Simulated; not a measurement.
# SeS7Mg2Sc4, PBE: a self-consistent calculation at fixed positions

Program: an electronic-structure code (development build), plane waves with its own PAW datasets. The cell is a crystal's, with a point defect. It was generated, and needn't be a real material.

## Input

Lengths are in Å, energies in eV and positions fractional. Keys for the starting density, mixing and convergence are left out.

```yaml
crystal:
  lattice:
    - [0.012797, 5.533613, 5.520286]
    - [5.523089, 0.003567, 5.529515]
    - [5.528634, 5.548387, -0.001977]
  atoms:
    - { symbol: Se, position: [0.41122, 0.376655, 0.37291] }
    - { symbol: S, position: [0.416166, 0.887476, 0.83297] }
    - { symbol: S, position: [0.372682, 0.386673, 0.839338] }
    - { symbol: S, position: [0.88645, 0.447886, 0.865945] }
    - { symbol: S, position: [0.88556, 0.361122, 0.37562] }
    - { symbol: S, position: [0.820113, 0.901381, 0.857068] }
    - { symbol: S, position: [0.426601, 0.869458, 0.356619] }
    - { symbol: S, position: [0.815691, 0.890322, 0.406384] }
    - { symbol: Mg, position: [0.015954, 0.992218, 0.974555] }
    - { symbol: Mg, position: [0.221004, 0.259721, 0.272914] }
    - { symbol: Sc, position: [0.663443, 0.620751, 0.589024] }
    - { symbol: Sc, position: [0.115981, 0.610828, 0.618117] }
    - { symbol: Sc, position: [0.61835, 0.626298, 0.162143] }
    - { symbol: Sc, position: [0.666103, 0.136195, 0.602578] }
kpoints:
  mp_grid: { grid: [3, 3, 3], shift: [0.5, 0.5, 0.0] }
magnetization:
  spin_polarized: false
scf:
  occupations: { method: fermi_dirac }
  lower_state_search: "off"
hamiltonian:
  pseudopotentials: { kind: paw }
  xc: pbe
basis:
  ecutwfc: 420
```

## Result

- Free energy: -24195.3069 eV per cell, -1728.2362 eV per atom (its zero depends on the PAW datasets)
- Energy extrapolated to zero smearing: -24195.3066 eV per cell
- Valence electrons: 122
- k-points at the start of the run: 14
- Spin: not polarised

Electrons near each atom are the smooth valence density's integral over a sphere (radii in Å: Se 1.40, S 1.32, Mg 1.40, Sc 1.40). The spheres may overlap, only waves up to 11 Å⁻¹ are summed, and the values aren't ionic charges.

| Atom | Electrons |
|---|---|
| Se 1 | 15.20 |
| S 2 | 5.26 |
| S 3 | 5.27 |
| S 4 | 5.44 |
| S 5 | 5.55 |
| S 6 | 5.41 |
| S 7 | 5.37 |
| S 8 | 5.41 |
| Mg 9 | 8.68 |
| Mg 10 | 9.11 |
| Sc 11 | 9.46 |
| Sc 12 | 9.59 |
| Sc 13 | 9.53 |
| Sc 14 | 9.72 |

Long-wave Fourier components of the smooth valence density, as its integral over the cell times exp(-iG·r), in electrons:

| h k l | d, Å | Re | Im |
|---|---|---|---|
| 0 0 1 | 6.392 | -19.1 | -2.63 |
| 1 1 1 | 6.389 | -3.92 | -13.0 |
| 0 1 0 | 6.383 | -12.9 | -2.22 |
| 1 0 0 | 6.369 | -12.2 | 6.15 |
| 1 0 1 | 5.539 | 3.25 | 8.62 |
| 1 1 0 | 5.526 | -3.88 | 8.07 |
| 0 1 1 | 5.519 | 1.96 | 13.5 |
| 1 1 2 | 3.916 | 7.53 | 2.71 |
| 0 1 -1 | 3.916 | 24.8 | -0.86 |
| 2 1 1 | 3.908 | 6.86 | -0.06 |
| 1 2 1 | 3.908 | 8.20 | 9.03 |
| 1 -1 0 | 3.903 | 23.2 | 3.20 |
| 1 0 -1 | 3.902 | 22.8 | -11.5 |
| 1 0 2 | 3.343 | 23.1 | 9.36 |

This state isn't known to be the ground state.
